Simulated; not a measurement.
# Ni2, PBE: a self-consistent calculation at fixed positions

Program: an electronic-structure code (development build), plane waves with its own PAW datasets. The cell is a known structure type with other elements put in, at an estimated volume. It was generated, and needn't be a real material.

## Input

Lengths are in Å, energies in eV and positions fractional. Keys for the starting density, mixing and convergence are left out.

```yaml
crystal:
  lattice:
    - [1.279013, 2.215314, 0.0]
    - [-1.279013, 2.215314, 0.0]
    - [0.0, 0.0, 4.005476]
  atoms:
    - { symbol: Ni, position: [0.33333, 0.33334, 0.25] }
    - { symbol: Ni, position: [0.66666, 0.66667, 0.75] }
kpoints:
  mp_grid: { grid: [8, 8, 5], shift: [0.0, 0.0, 0.0] }
magnetization:
  spin_polarized: false
scf:
  occupations: { method: fermi_dirac }
  lower_state_search: "off"
hamiltonian:
  pseudopotentials: { kind: paw }
  xc: pbe
basis:
  ecutwfc: 420
```

## Result

- Free energy: -11679.3349 eV per cell, -5839.6675 eV per atom (its zero depends on the PAW datasets)
- Energy extrapolated to zero smearing: -11679.2318 eV per cell
- Valence electrons: 36
- k-points at the start of the run: 30
- Spin: not polarised

Electrons near each atom are the smooth valence density's integral over a sphere (radii in Å: Ni 1.38). The spheres may overlap, only waves up to 11 Å⁻¹ are summed, and the values aren't ionic charges.

| Atom | Electrons |
|---|---|
| Ni 1 | 17.88 |
| Ni 2 | 17.88 |

Long-wave Fourier components of the smooth valence density, as its integral over the cell times exp(-iG·r), in electrons:

| h k l | d, Å | Re | Im |
|---|---|---|---|
| 0 1 0 | 2.215 | -11.3 | 0.00 |
| 1 0 0 | 2.215 | -11.3 | 0.00 |
| 1 1 0 | 2.215 | -11.3 | 0.00 |
| 0 0 2 | 2.003 | -20.9 | 0.00 |
| 0 1 1 | 1.939 | -17.6 | 0.00 |
| 0 1 -1 | 1.939 | 17.6 | 0.00 |
| 1 0 1 | 1.939 | -17.6 | 0.00 |
| 1 0 -1 | 1.939 | 17.6 | 0.00 |
| 1 1 1 | 1.939 | 17.6 | 0.00 |
| 1 1 -1 | 1.939 | -17.6 | 0.00 |
| 0 1 2 | 1.486 | 7.74 | 0.00 |
| 0 1 -2 | 1.486 | 7.74 | 0.00 |
| 1 0 2 | 1.486 | 7.74 | 0.00 |
| 1 0 -2 | 1.486 | 7.74 | 0.00 |

This state isn't known to be the ground state.
